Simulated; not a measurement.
# Pb2Te2, PBE: a self-consistent calculation at fixed positions

Program: an electronic-structure code (development build), plane waves with its own PAW datasets. The cell is strained, with displaced atoms. It was generated, and needn't be a real material.

## Input

Lengths are in Å, energies in eV and positions fractional. Keys for the starting density, mixing and convergence are left out.

```yaml
crystal:
  lattice:
    - [-3.052658, 6.277744, 3.179993]
    - [3.059851, 0.055553, 3.07608]
    - [3.178889, 3.23373, -0.063485]
  atoms:
    - { symbol: Pb, position: [0.033252, 0.953253, 0.017122] }
    - { symbol: Pb, position: [0.472472, 0.482838, 0.962941] }
    - { symbol: Te, position: [0.269314, 0.63295, 0.552661] }
    - { symbol: Te, position: [0.786024, 0.311834, 0.492261] }
kpoints:
  mp_grid: { grid: [3, 5, 5], shift: [0.0, 0.0, 0.5] }
magnetization:
  spin_polarized: false
scf:
  occupations: { method: fermi_dirac }
  lower_state_search: "off"
hamiltonian:
  pseudopotentials: { kind: paw }
  xc: pbe
basis:
  ecutwfc: 420
```

## Result

- Free energy: -37772.4944 eV per cell, -9443.1236 eV per atom (its zero depends on the PAW datasets)
- Energy extrapolated to zero smearing: -37772.4908 eV per cell
- Valence electrons: 60
- k-points at the start of the run: 38
- Spin: not polarised

Electrons near each atom are the smooth valence density's integral over a sphere (radii in Å: Pb 1.40, Te 1.40). The spheres may overlap, only waves up to 11 Å⁻¹ are summed, and the values aren't ionic charges.

| Atom | Electrons |
|---|---|
| Pb 1 | 12.02 |
| Pb 2 | 12.06 |
| Te 3 | 14.30 |
| Te 4 | 14.14 |

Long-wave Fourier components of the smooth valence density, as its integral over the cell times exp(-iG·r), in electrons:

| h k l | d, Å | Re | Im |
|---|---|---|---|
| 1 0 0 | 7.239 | 1.41 | -4.83 |
| 1 0 1 | 3.871 | 3.25 | -7.45 |
| 0 1 1 | 3.765 | 8.46 | -1.09 |
| 0 1 0 | 3.732 | -12.0 | -0.42 |
| 0 0 1 | 3.723 | -3.83 | 4.17 |
| 1 1 1 | 3.623 | -3.10 | 6.92 |
| 2 0 0 | 3.619 | -3.98 | 6.77 |
| 1 -1 0 | 3.539 | -1.34 | 2.74 |
| 2 0 1 | 3.171 | 30.7 | -8.95 |
| 1 1 0 | 3.132 | 31.2 | 2.80 |
| 1 -1 -1 | 3.114 | 32.8 | -8.05 |
| 1 0 -1 | 2.939 | -4.47 | -0.19 |
| 2 1 1 | 2.887 | -6.48 | -3.58 |
| 2 -1 0 | 2.816 | 5.27 | -10.1 |

This state isn't known to be the ground state.
